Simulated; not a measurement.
# Bi4Cd3S9, a composed functional: a self-consistent calculation at fixed positions

Program: an electronic-structure code (development build), plane waves with its own PAW datasets. The cell is a known structure type with other elements put in, at an estimated volume, with no exact symmetry. It was generated, and needn't be a real material.

## Input

Lengths are in Å, energies in eV and positions fractional. Keys for the starting density, mixing and convergence are left out.

```yaml
crystal:
  lattice:
    - [-0.0639871, 3.90934703, -0.03369815]
    - [6.48117628, -2.05961062, -0.04411238]
    - [2.68455332, 0.08397337, -14.84138369]
  atoms:
    - { symbol: Bi, position: [0.77547, 0.546836, 0.87786] }
    - { symbol: Bi, position: [0.320873, 0.505177, 0.122655] }
    - { symbol: Bi, position: [0.372343, 0.668814, 0.582768] }
    - { symbol: Bi, position: [0.693042, 0.299507, 0.434665] }
    - { symbol: Cd, position: [0.044648, 0.06176, 0.69295] }
    - { symbol: Cd, position: [0.011108, 0.897606, 0.307355] }
    - { symbol: Cd, position: [0.922325, 0.011709, 0.996421] }
    - { symbol: S, position: [0.63752, 0.299703, 0.031184] }
    - { symbol: S, position: [0.364615, 0.720987, 0.950319] }
    - { symbol: S, position: [0.0917, 0.198664, 0.836798] }
    - { symbol: S, position: [0.886269, 0.75866, 0.174971] }
    - { symbol: S, position: [0.067707, 0.012143, 0.5136] }
    - { symbol: S, position: [0.724617, 0.432827, 0.602539] }
    - { symbol: S, position: [0.246453, 0.566444, 0.386824] }
    - { symbol: S, position: [0.501364, 0.845267, 0.726512] }
    - { symbol: S, position: [0.658836, 0.198326, 0.255259] }
kpoints:
  mp_grid: { grid: [5, 3, 2], shift: [0.5, 0.5, 0.5] }
magnetization:
  spin_polarized: false
scf:
  occupations: { method: fermi_dirac }
  lower_state_search: "off"
hamiltonian:
  pseudopotentials: { kind: paw }
  xc:
    exchange: { pbe: { weight: 1.0, kappa: 0.589, mu: 0.2651 } }
    correlation: pbe
basis:
  ecutwfc: 420
```

## Result

- Free energy: -82855.3166 eV per cell, -5178.4573 eV per atom (its zero depends on the PAW datasets)
- Energy extrapolated to zero smearing: -82855.3148 eV per cell
- Valence electrons: 174
- k-points at the start of the run: 15
- Spin: not polarised

Electrons near each atom are the smooth valence density's integral over a sphere (radii in Å: Bi 1.40, Cd 1.40, S 1.32). The spheres may overlap, only waves up to 11 Å⁻¹ are summed, and the values aren't ionic charges.

| Atom | Electrons |
|---|---|
| Bi 1 | 12.72 |
| Bi 2 | 12.67 |
| Bi 3 | 12.84 |
| Bi 4 | 12.80 |
| Cd 5 | 18.94 |
| Cd 6 | 18.66 |
| Cd 7 | 18.65 |
| S 8 | 5.37 |
| S 9 | 5.42 |
| S 10 | 5.27 |
| S 11 | 5.36 |
| S 12 | 5.29 |
| S 13 | 5.48 |
| S 14 | 5.41 |
| S 15 | 5.53 |
| S 16 | 5.18 |

Long-wave Fourier components of the smooth valence density, as its integral over the cell times exp(-iG·r), in electrons:

| h k l | d, Å | Re | Im |
|---|---|---|---|
| 0 0 1 | 14.814 | 1.74 | 2.40 |
| 0 0 2 | 7.407 | 7.73 | -1.22 |
| 0 1 0 | 6.332 | 14.2 | 4.97 |
| 0 1 1 | 6.263 | 2.36 | 5.82 |
| 0 1 -1 | 5.464 | -5.31 | -3.05 |
| 0 1 2 | 5.333 | -11.4 | -5.59 |
| 0 0 3 | 4.938 | 26.8 | 5.85 |
| 0 1 -2 | 4.421 | -17.4 | -8.29 |
| 0 1 3 | 4.305 | 22.6 | 2.03 |
| 1 -1 0 | 3.771 | 31.0 | 2.39 |
| 0 0 4 | 3.703 | -1.09 | 3.34 |
| 1 0 0 | 3.697 | 28.7 | 6.62 |
| 1 -1 -1 | 3.689 | 24.2 | 3.17 |
| 1 0 1 | 3.649 | 6.77 | 8.48 |

This state isn't known to be the ground state.
